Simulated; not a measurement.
# BaYb2NiO5, a composed functional: a self-consistent calculation at fixed positions

Program: an electronic-structure code (development build), plane waves with its own PAW datasets. The cell is strained, with displaced atoms. It was generated, and needn't be a real material.

## Input

Lengths are in Å, energies in eV and positions fractional. Keys for the starting density, mixing and convergence are left out.

```yaml
crystal:
  lattice:
    - [-0.049058, 5.601338, -0.060829]
    - [3.625189, -0.032193, -0.013566]
    - [1.808062, 2.843412, -5.433365]
  atoms:
    - { symbol: Ba, position: [0.519559, 0.516406, 0.00064] }
    - { symbol: Yb, position: [0.19057, 0.705365, 0.590836] }
    - { symbol: Yb, position: [0.797377, 0.298181, 0.419216] }
    - { symbol: Ni, position: [0.982036, 0.990156, 0.021934] }
    - { symbol: O, position: [0.402517, 0.147646, 0.700667] }
    - { symbol: O, position: [0.894641, 0.122469, 0.694611] }
    - { symbol: O, position: [0.60331, 0.851694, 0.301386] }
    - { symbol: O, position: [0.080792, 0.839225, 0.314915] }
    - { symbol: O, position: [0.987397, 0.483612, 0.019997] }
kpoints:
  mp_grid: { grid: [4, 5, 4], shift: [0.5, 0.0, 0.0] }
magnetization:
  spin_polarized: false
scf:
  occupations: { method: fermi_dirac }
  lower_state_search: "off"
hamiltonian:
  pseudopotentials: { kind: paw }
  xc: { exchange: rpw86, correlation: none }
basis:
  ecutwfc: 420
```

## Result

- Free energy: -42089.1971 eV per cell, -4676.5775 eV per atom (its zero depends on the PAW datasets)
- Energy extrapolated to zero smearing: -42088.9580 eV per cell
- Valence electrons: 106
- k-points at the start of the run: 40
- Spin: not polarised

Electrons near each atom are the smooth valence density's integral over a sphere (radii in Å: Ba 1.40, Yb 1.40, Ni 1.38, O 0.95). The spheres may overlap, only waves up to 11 Å⁻¹ are summed, and the values aren't ionic charges.

| Atom | Electrons |
|---|---|
| Ba 1 | 7.47 |
| Yb 2 | 22.39 |
| Yb 3 | 22.61 |
| Ni 4 | 18.44 |
| O 5 | 5.73 |
| O 6 | 5.80 |
| O 7 | 5.76 |
| O 8 | 5.79 |
| O 9 | 5.90 |

Long-wave Fourier components of the smooth valence density, as its integral over the cell times exp(-iG·r), in electrons:

| h k l | d, Å | Re | Im |
|---|---|---|---|
| 0 0 1 | 5.395 | -14.8 | -1.66 |
| 1 0 1 | 5.015 | 23.2 | -0.45 |
| 1 0 0 | 4.926 | 28.5 | 4.38 |
| 0 1 1 | 3.444 | 6.91 | 0.29 |
| 0 1 0 | 3.428 | 7.02 | 1.68 |
| 1 -1 0 | 3.068 | -19.9 | -0.93 |
| 1 0 2 | 3.057 | -7.35 | -2.06 |
| 1 1 1 | 3.018 | -21.1 | -0.50 |
| 1 0 -1 | 2.997 | -12.0 | 3.16 |
| 2 0 1 | 2.800 | 33.8 | 1.23 |
| 0 0 2 | 2.697 | 20.6 | -5.02 |
| 1 -1 1 | 2.673 | 38.0 | 0.32 |
| 1 -1 -1 | 2.661 | 35.8 | 3.96 |
| 1 1 2 | 2.655 | 38.8 | -3.84 |

This state isn't known to be the ground state.
